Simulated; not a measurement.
# Cr4Al8Hg2, PBEsol: a self-consistent calculation at fixed positions

Program: an electronic-structure code (development build), plane waves with its own PAW datasets. The cell is a known structure type with other elements put in, then strained and with its atoms displaced. It was generated, and needn't be a real material.

## Input

Lengths are in Å, energies in eV and positions fractional. Keys for the starting density, mixing and convergence are left out.

```yaml
crystal:
  lattice:
    - [0.024414, 4.960725, 4.806957]
    - [5.031743, -0.172348, 5.003718]
    - [4.71762, 4.843363, 0.141776]
  atoms:
    - { symbol: Cr, position: [0.621442, 0.623187, 0.630052] }
    - { symbol: Cr, position: [0.12436, 0.637712, 0.621731] }
    - { symbol: Cr, position: [0.625409, 0.625514, 0.122725] }
    - { symbol: Cr, position: [0.614356, 0.126685, 0.626413] }
    - { symbol: Al, position: [0.392472, 0.393192, 0.38702] }
    - { symbol: Al, position: [0.407663, 0.85986, 0.8723] }
    - { symbol: Al, position: [0.393095, 0.386542, 0.830342] }
    - { symbol: Al, position: [0.857321, 0.411247, 0.872325] }
    - { symbol: Al, position: [0.829323, 0.391743, 0.390662] }
    - { symbol: Al, position: [0.860534, 0.858716, 0.857056] }
    - { symbol: Al, position: [0.388416, 0.822539, 0.391254] }
    - { symbol: Al, position: [0.863085, 0.857642, 0.420237] }
    - { symbol: Hg, position: [0.993501, 0.999852, 0.004739] }
    - { symbol: Hg, position: [0.254582, 0.246155, 0.256777] }
kpoints:
  mp_grid: { grid: [3, 3, 4], shift: [0.0, 0.5, 0.5] }
magnetization:
  spin_polarized: false
scf:
  occupations: { method: fermi_dirac, width: 0.0852 }
  lower_state_search: "off"
hamiltonian:
  pseudopotentials: { kind: paw }
  xc: pbesol
basis:
  ecutwfc: 420
```

## Result

- Free energy: -44913.5258 eV per cell, -3208.1090 eV per atom (its zero depends on the PAW datasets)
- Energy extrapolated to zero smearing: -44913.3913 eV per cell
- Valence electrons: 120
- k-points at the start of the run: 18
- Spin: not polarised

Electrons near each atom are the smooth valence density's integral over a sphere (radii in Å: Cr 1.40, Al 1.40, Hg 1.40). The spheres may overlap, only waves up to 11 Å⁻¹ are summed, and the values aren't ionic charges.

| Atom | Electrons |
|---|---|
| Cr 1 | 13.91 |
| Cr 2 | 13.99 |
| Cr 3 | 14.05 |
| Cr 4 | 13.88 |
| Al 5 | 2.66 |
| Al 6 | 2.62 |
| Al 7 | 2.68 |
| Al 8 | 2.51 |
| Al 9 | 2.57 |
| Al 10 | 2.65 |
| Al 11 | 2.66 |
| Al 12 | 2.72 |
| Hg 13 | 19.01 |
| Hg 14 | 18.95 |

Long-wave Fourier components of the smooth valence density, as its integral over the cell times exp(-iG·r), in electrons:

| h k l | d, Å | Re | Im |
|---|---|---|---|
| 0 1 0 | 5.914 | -1.03 | 2.49 |
| 1 1 1 | 5.648 | -1.20 | -1.80 |
| 1 0 0 | 5.599 | -3.07 | 1.75 |
| 0 0 1 | 5.426 | -2.09 | 1.47 |
| 1 0 1 | 4.982 | 0.18 | 1.41 |
| 0 1 1 | 4.847 | -0.68 | -0.12 |
| 1 1 0 | 4.825 | 0.94 | 0.69 |
| 1 -1 0 | 3.580 | 28.5 | -1.90 |
| 1 2 1 | 3.545 | 28.3 | -2.18 |
| 0 1 -1 | 3.480 | 27.8 | 0.77 |
| 2 1 1 | 3.452 | 27.7 | 1.19 |
| 1 1 2 | 3.377 | 27.3 | -1.51 |
| 1 0 -1 | 3.307 | 26.8 | 2.75 |
| 1 -1 1 | 3.065 | 26.2 | -24.4 |

This state isn't known to be the ground state.
